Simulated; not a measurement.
# Au2Na6Ge8, BLYP: a self-consistent calculation at fixed positions

Program: an electronic-structure code (development build), plane waves with its own PAW datasets. The cell is disordered. It was generated, and needn't be a real material.

## Input

Lengths are in Å, energies in eV and positions fractional. Keys for the starting density, mixing and convergence are left out.

```yaml
crystal:
  lattice:
    - [6.255598, -1.180511, -0.309778]
    - [0.410135, 7.097295, 0.659389]
    - [0.32709, -0.877159, 8.303942]
  atoms:
    - { symbol: Au, position: [0.003075, 0.994735, 0.001624] }
    - { symbol: Au, position: [0.609208, 0.82421, 0.660287] }
    - { symbol: Na, position: [0.191841, 0.822604, 0.285999] }
    - { symbol: Na, position: [0.638215, 0.253677, 0.614939] }
    - { symbol: Ge, position: [0.718767, 0.739473, 0.159272] }
    - { symbol: Ge, position: [0.381652, 0.486701, 0.193585] }
    - { symbol: Ge, position: [0.981946, 0.348217, 0.149536] }
    - { symbol: Ge, position: [0.815711, 0.622071, 0.443739] }
    - { symbol: Na, position: [0.176437, 0.462781, 0.577319] }
    - { symbol: Na, position: [0.860497, 0.553511, 0.871138] }
    - { symbol: Na, position: [0.547917, 0.058749, 0.957489] }
    - { symbol: Na, position: [0.094752, 0.893972, 0.658021] }
    - { symbol: Ge, position: [0.238454, 0.317602, 0.897799] }
    - { symbol: Ge, position: [0.31723, 0.686677, 0.888465] }
    - { symbol: Ge, position: [0.965258, 0.131683, 0.403451] }
    - { symbol: Ge, position: [0.496562, 0.166988, 0.290235] }
kpoints:
  mp_grid: { grid: [3, 3, 2], shift: [0.5, 0.5, 0.0] }
magnetization:
  spin_polarized: false
scf:
  occupations: { method: fermi_dirac }
  lower_state_search: "off"
hamiltonian:
  pseudopotentials: { kind: paw }
  xc: blyp
basis:
  ecutwfc: 420
```

## Result

- Free energy: -69729.5146 eV per cell, -4358.0947 eV per atom (its zero depends on the PAW datasets)
- Energy extrapolated to zero smearing: -69729.4166 eV per cell
- Valence electrons: 204
- k-points at the start of the run: 10
- Spin: not polarised

Electrons near each atom are the smooth valence density's integral over a sphere (radii in Å: Au 1.40, Na 1.40, Ge 1.40). The spheres may overlap, only waves up to 11 Å⁻¹ are summed, and the values aren't ionic charges.

| Atom | Electrons |
|---|---|
| Au 1 | 17.79 |
| Au 2 | 17.79 |
| Na 3 | 8.37 |
| Na 4 | 8.29 |
| Ge 5 | 12.74 |
| Ge 6 | 12.83 |
| Ge 7 | 12.80 |
| Ge 8 | 12.76 |
| Na 9 | 8.31 |
| Na 10 | 8.32 |
| Na 11 | 8.32 |
| Na 12 | 8.34 |
| Ge 13 | 12.85 |
| Ge 14 | 12.75 |
| Ge 15 | 12.68 |
| Ge 16 | 12.67 |

Long-wave Fourier components of the smooth valence density, as its integral over the cell times exp(-iG·r), in electrons:

| h k l | d, Å | Re | Im |
|---|---|---|---|
| 0 0 1 | 8.356 | 15.5 | -11.0 |
| 0 1 0 | 7.077 | 1.39 | 7.89 |
| 1 0 0 | 6.317 | 10.6 | 0.99 |
| 0 1 -1 | 5.425 | 16.9 | -7.60 |
| 0 1 1 | 5.376 | -15.8 | 2.14 |
| 1 0 1 | 5.059 | 8.86 | -26.4 |
| 1 -1 0 | 5.056 | 18.5 | 17.1 |
| 1 0 -1 | 5.019 | -1.48 | -13.1 |
| 1 1 0 | 4.431 | -10.5 | 3.33 |
| 1 -1 1 | 4.351 | 1.04 | 2.98 |
| 1 -1 -1 | 4.301 | 17.9 | 20.9 |
| 0 0 2 | 4.178 | 1.00 | -2.32 |
| 1 1 1 | 3.915 | 1.96 | -3.85 |
| 1 1 -1 | 3.914 | 3.95 | 7.38 |

This state isn't known to be the ground state.
